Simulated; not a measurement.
# MoO6CoISe, a composed functional: a self-consistent calculation at fixed positions

Program: an electronic-structure code (development build), plane waves with its own PAW datasets. The cell is a crystal's, with a point defect. It was generated, and needn't be a real material.

## Input

Lengths are in Å, energies in eV and positions fractional. Keys for the starting density, mixing and convergence are left out.

```yaml
crystal:
  lattice:
    - [-0.006906, 3.855686, 3.929484]
    - [3.895599, -0.036063, 3.958642]
    - [3.861029, 3.850274, -0.001494]
  atoms:
    - { symbol: Mo, position: [0.007868, 0.965075, 0.98141] }
    - { symbol: O, position: [0.758267, 0.262235, 0.238498] }
    - { symbol: O, position: [0.263076, 0.784132, 0.246669] }
    - { symbol: O, position: [0.245141, 0.764759, 0.739946] }
    - { symbol: O, position: [0.740994, 0.309605, 0.720968] }
    - { symbol: O, position: [0.325147, 0.204241, 0.709659] }
    - { symbol: O, position: [0.7853, 0.718322, 0.275499] }
    - { symbol: Co, position: [0.511022, 0.437303, 0.524708] }
    - { symbol: I, position: [0.266082, 0.218733, 0.2572] }
    - { symbol: Se, position: [0.728487, 0.77555, 0.705549] }
kpoints:
  mp_grid: { grid: [4, 4, 4], shift: [0.0, 0.5, 0.0] }
magnetization:
  spin_polarized: false
scf:
  occupations: { method: gaussian, width: 0.209 }
  lower_state_search: "off"
hamiltonian:
  pseudopotentials: { kind: paw }
  xc: { exchange: r2scan, correlation: pbesol }
basis:
  ecutwfc: 500
```

## Result

- Free energy: -26538.9971 eV per cell, -2653.8997 eV per atom (its zero depends on the PAW datasets)
- Energy extrapolated to zero smearing: -26538.9155 eV per cell
- Valence electrons: 100
- k-points at the start of the run: 32
- Spin: not polarised

Electrons near each atom are the smooth valence density's integral over a sphere (radii in Å: Mo 1.40, O 0.95, Co 1.39, I 1.40, Se 1.40). The spheres may overlap, only waves up to 11 Å⁻¹ are summed, and the values aren't ionic charges.

| Atom | Electrons |
|---|---|
| Mo 1 | 13.44 |
| O 2 | 5.63 |
| O 3 | 5.60 |
| O 4 | 5.81 |
| O 5 | 5.72 |
| O 6 | 5.74 |
| O 7 | 5.65 |
| Co 8 | 18.31 |
| I 9 | 14.88 |
| Se 10 | 14.57 |

Long-wave Fourier components of the smooth valence density, as its integral over the cell times exp(-iG·r), in electrons:

| h k l | d, Å | Re | Im |
|---|---|---|---|
| 0 1 0 | 4.540 | 0.97 | -2.85 |
| 1 0 0 | 4.496 | -8.85 | 1.01 |
| 0 0 1 | 4.487 | -11.3 | 2.75 |
| 1 1 1 | 4.484 | -1.60 | 0.85 |
| 1 1 0 | 3.945 | 7.63 | 2.24 |
| 0 1 1 | 3.881 | 7.08 | 4.15 |
| 1 0 1 | 3.871 | 9.15 | -8.92 |
| 1 2 1 | 2.776 | 26.3 | 8.46 |
| 0 1 -1 | 2.774 | 27.7 | 5.22 |
| 1 0 -1 | 2.757 | 30.5 | 0.65 |
| 1 -1 0 | 2.756 | 26.3 | -14.5 |
| 2 1 1 | 2.752 | 29.6 | 10.9 |
| 1 1 2 | 2.726 | 27.2 | 8.46 |
| 1 2 0 | 2.383 | -7.34 | -5.71 |

This state isn't known to be the ground state.
